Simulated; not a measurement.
# VO3Sr, r2SCAN: a self-consistent calculation at fixed positions

Program: an electronic-structure code (development build), plane waves with its own PAW datasets. The cell is a known structure type with other elements put in, at an estimated volume. It was generated, and needn't be a real material.

## Input

Lengths are in Å, energies in eV and positions fractional. Keys for the starting density, mixing and convergence are left out.

```yaml
crystal:
  lattice:
    - [3.79348402, 0.0, 0.0]
    - [0.0, 3.79348402, 0.0]
    - [0.0, 0.0, 3.79348402]
  atoms:
    - { symbol: V, position: [0.0, 0.0, 0.0], spin: 2.0 }
    - { symbol: O, position: [0.5, 0.0, 0.0] }
    - { symbol: O, position: [0.0, 0.5, 0.0] }
    - { symbol: O, position: [0.0, 0.0, 0.5] }
    - { symbol: Sr, position: [0.5, 0.5, 0.5] }
kpoints:
  mp_grid: { grid: [5, 5, 5], shift: [0.5, 0.5, 0.5] }
magnetization:
  spin_polarized: true
scf:
  occupations: { method: fermi_dirac }
hamiltonian:
  pseudopotentials: { kind: paw }
  xc: r2scan
basis:
  ecutwfc: 500
```

## Result

- Free energy: -8185.3273 eV per cell, -1637.0655 eV per atom (its zero depends on the PAW datasets)
- Energy extrapolated to zero smearing: -8185.3162 eV per cell
- Valence electrons: 41
- k-points at the start of the run: 10
- Spin: collinear, with every site's spin moment under 0.01 μB

Electrons near each atom are the smooth valence density's integral over a sphere (radii in Å: V 1.40, O 0.95, Sr 1.40). The spheres may overlap, only waves up to 11 Å⁻¹ are summed, and the values aren't ionic charges.

| Atom | Electrons |
|---|---|
| V 1 | 13.75 |
| O 2 | 5.80 |
| O 3 | 5.80 |
| O 4 | 5.80 |
| Sr 5 | 8.11 |

Long-wave Fourier components of the smooth valence density, as its integral over the cell times exp(-iG·r), in electrons:

| h k l | d, Å | Re | Im |
|---|---|---|---|
| 0 0 1 | 3.793 | 8.61 | 0.00 |
| 0 1 0 | 3.793 | 8.61 | 0.00 |
| 1 0 0 | 3.793 | 8.61 | 0.00 |
| 0 1 1 | 2.682 | 7.34 | 0.00 |
| 0 1 -1 | 2.682 | 7.34 | 0.00 |
| 1 0 1 | 2.682 | 7.34 | 0.00 |
| 1 0 -1 | 2.682 | 7.34 | 0.00 |
| 1 1 0 | 2.682 | 7.34 | 0.00 |
| 1 -1 0 | 2.682 | 7.34 | 0.00 |
| 1 1 1 | 2.190 | -6.92 | 0.00 |
| 1 1 -1 | 2.190 | -6.92 | 0.00 |
| 1 -1 1 | 2.190 | -6.92 | 0.00 |
| 1 -1 -1 | 2.190 | -6.92 | 0.00 |
| 0 0 2 | 1.897 | 15.7 | 0.00 |

This state isn't known to be the ground state.
